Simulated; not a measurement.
# Sn2Li2Mg2Pd2, a composed functional: a self-consistent calculation at fixed positions

Program: an electronic-structure code (development build), plane waves with its own PAW datasets. The cell is a slab in vacuum. It was generated, and needn't be a real material.

## Input

Lengths are in Å, energies in eV and positions fractional. Keys for the starting density, mixing and convergence are left out.

```yaml
crystal:
  lattice:
    - [4.484686, 0.0, 0.0]
    - [2.267177, -3.915449, 0.0]
    - [0.0, 0.0, 23.40958102]
  atoms:
    - { symbol: Sn, position: [0.225855, 0.156087, 0.44506854] }
    - { symbol: Sn, position: [0.545539, 0.545734, 0.60560689] }
    - { symbol: Li, position: [0.868996, 0.899472, 0.40099896] }
    - { symbol: Li, position: [0.208708, 0.181983, 0.55962231] }
    - { symbol: Mg, position: [0.529238, 0.526376, 0.36309919] }
    - { symbol: Mg, position: [0.870418, 0.862139, 0.50901316] }
    - { symbol: Pd, position: [0.552178, 0.525182, 0.47882368] }
    - { symbol: Pd, position: [0.833903, 0.914113, 0.63690081] }
kpoints:
  mp_grid: { grid: [5, 5, 1], shift: [0.0, 0.5, 0.0] }
magnetization:
  spin_polarized: false
scf:
  occupations: { method: fermi_dirac }
  lower_state_search: "off"
hamiltonian:
  pseudopotentials: { kind: paw }
  xc:
    exchange: { pbe: { weight: 1.0, kappa: 0.65, mu: 0.1643 } }
    correlation: pbe
efield:
  axis: 3
  dipole_correction: true
  amplitude: 0.146
basis:
  ecutwfc: 420
```

## Result

- Free energy: -30044.2215 eV per cell, -3755.5277 eV per atom (its zero depends on the PAW datasets)
- Energy extrapolated to zero smearing: -30044.1713 eV per cell
- Valence electrons: 90
- k-points at the start of the run: 13
- Spin: not polarised

Electrons near each atom are the smooth valence density's integral over a sphere (radii in Å: Sn 1.40, Li 1.40, Mg 1.40, Pd 1.40). The spheres may overlap, only waves up to 11 Å⁻¹ are summed, and the values aren't ionic charges.

| Atom | Electrons |
|---|---|
| Sn 1 | 12.45 |
| Sn 2 | 12.27 |
| Li 3 | 2.90 |
| Li 4 | 2.83 |
| Mg 5 | 8.82 |
| Mg 6 | 9.12 |
| Pd 7 | 17.47 |
| Pd 8 | 17.20 |

Long-wave Fourier components of the smooth valence density, as its integral over the cell times exp(-iG·r), in electrons:

| h k l | d, Å | Re | Im |
|---|---|---|---|
| 0 0 1 | 23.410 | -74.8 | 7.41 |
| 0 0 2 | 11.705 | 39.0 | -7.91 |
| 0 0 3 | 7.803 | -4.32 | -0.45 |
| 0 0 4 | 5.852 | -11.3 | 13.3 |
| 0 0 5 | 4.682 | 5.06 | -23.5 |
| 0 1 0 | 3.915 | -5.69 | 10.4 |
| 1 1 0 | 3.902 | 18.0 | 1.18 |
| 0 0 6 | 3.902 | 11.8 | 25.8 |
| 1 0 0 | 3.881 | -14.3 | 15.9 |
| 0 1 1 | 3.862 | -1.76 | 1.20 |
| 0 1 -1 | 3.862 | 13.2 | -15.7 |
| 1 1 1 | 3.849 | -25.1 | 0.81 |
| 1 1 -1 | 3.849 | -3.25 | 1.88 |
| 1 0 1 | 3.829 | 1.35 | -5.04 |

This state isn't known to be the ground state.
